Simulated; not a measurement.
# MgCl2O2H4, a composed functional: a self-consistent calculation at fixed positions

Program: an electronic-structure code (development build), plane waves with its own PAW datasets. The cell is a slab in vacuum. It was generated, and needn't be a real material.

## Input

Lengths are in Å, energies in eV and positions fractional. Keys for the starting density, mixing and convergence are left out.

```yaml
crystal:
  lattice:
    - [5.622467, 0.0, 0.0]
    - [0.835249, -5.569125, 0.0]
    - [0.0, 0.0, 14.219765]
  atoms:
    - { symbol: Mg, position: [0.986694, 0.013639, 0.061524] }
    - { symbol: Cl, position: [0.716631, 0.2846, 0.173765] }
    - { symbol: Cl, position: [0.185972, 0.823861, 0.205995] }
    - { symbol: O, position: [0.746075, 0.783067, 0.059643] }
    - { symbol: O, position: [0.219162, 0.2499, 0.059407] }
    - { symbol: H, position: [0.57414, 0.818443, 0.054041] }
    - { symbol: H, position: [0.783732, 0.613159, 0.065989] }
    - { symbol: H, position: [0.392041, 0.213131, 0.066469] }
    - { symbol: H, position: [0.18682, 0.421345, 0.05305] }
kpoints:
  mp_grid: { grid: [3, 3, 1], shift: [0.0, 0.0, 0.0] }
magnetization:
  spin_polarized: false
scf:
  occupations: { method: fermi_dirac, width: 0.0693 }
  lower_state_search: "off"
hamiltonian:
  pseudopotentials: { kind: paw }
  xc: { exchange: b88, correlation: pbe }
basis:
  ecutwfc: 420
```

## Result

- Free energy: -5297.3162 eV per cell, -588.5907 eV per atom (its zero depends on the PAW datasets)
- Energy extrapolated to zero smearing: -5297.3161 eV per cell
- Valence electrons: 40
- k-points at the start of the run: 5
- Spin: not polarised

Electrons near each atom are the smooth valence density's integral over a sphere (radii in Å: Mg 1.40, Cl 1.28, O 0.95, H 0.66). The spheres may overlap, only waves up to 11 Å⁻¹ are summed, and the values aren't ionic charges.

| Atom | Electrons |
|---|---|
| Mg 1 | 9.14 |
| Cl 2 | 6.15 |
| Cl 3 | 6.14 |
| O 4 | 6.04 |
| O 5 | 6.03 |
| H 6 | 1.05 |
| H 7 | 1.07 |
| H 8 | 1.03 |
| H 9 | 1.06 |

Long-wave Fourier components of the smooth valence density, as its integral over the cell times exp(-iG·r), in electrons:

| h k l | d, Å | Re | Im |
|---|---|---|---|
| 0 0 1 | 14.220 | 28.3 | -22.4 |
| 0 0 2 | 7.110 | 7.92 | -25.1 |
| 0 1 0 | 5.569 | 10.3 | -1.27 |
| 1 0 0 | 5.560 | 9.69 | 1.09 |
| 0 1 1 | 5.186 | 7.93 | -6.65 |
| 0 1 -1 | 5.186 | 8.55 | 2.83 |
| 1 0 1 | 5.178 | 8.10 | -2.54 |
| 1 0 -1 | 5.178 | 7.73 | 6.19 |
| 0 0 3 | 4.740 | -0.56 | -15.5 |
| 0 1 2 | 4.384 | 2.43 | -7.93 |
| 0 1 -2 | 4.384 | 6.89 | 4.69 |
| 1 0 2 | 4.380 | 6.86 | -4.32 |
| 1 0 -2 | 4.380 | 2.53 | 7.67 |
| 1 1 0 | 4.264 | 5.57 | -0.42 |

This state isn't known to be the ground state.
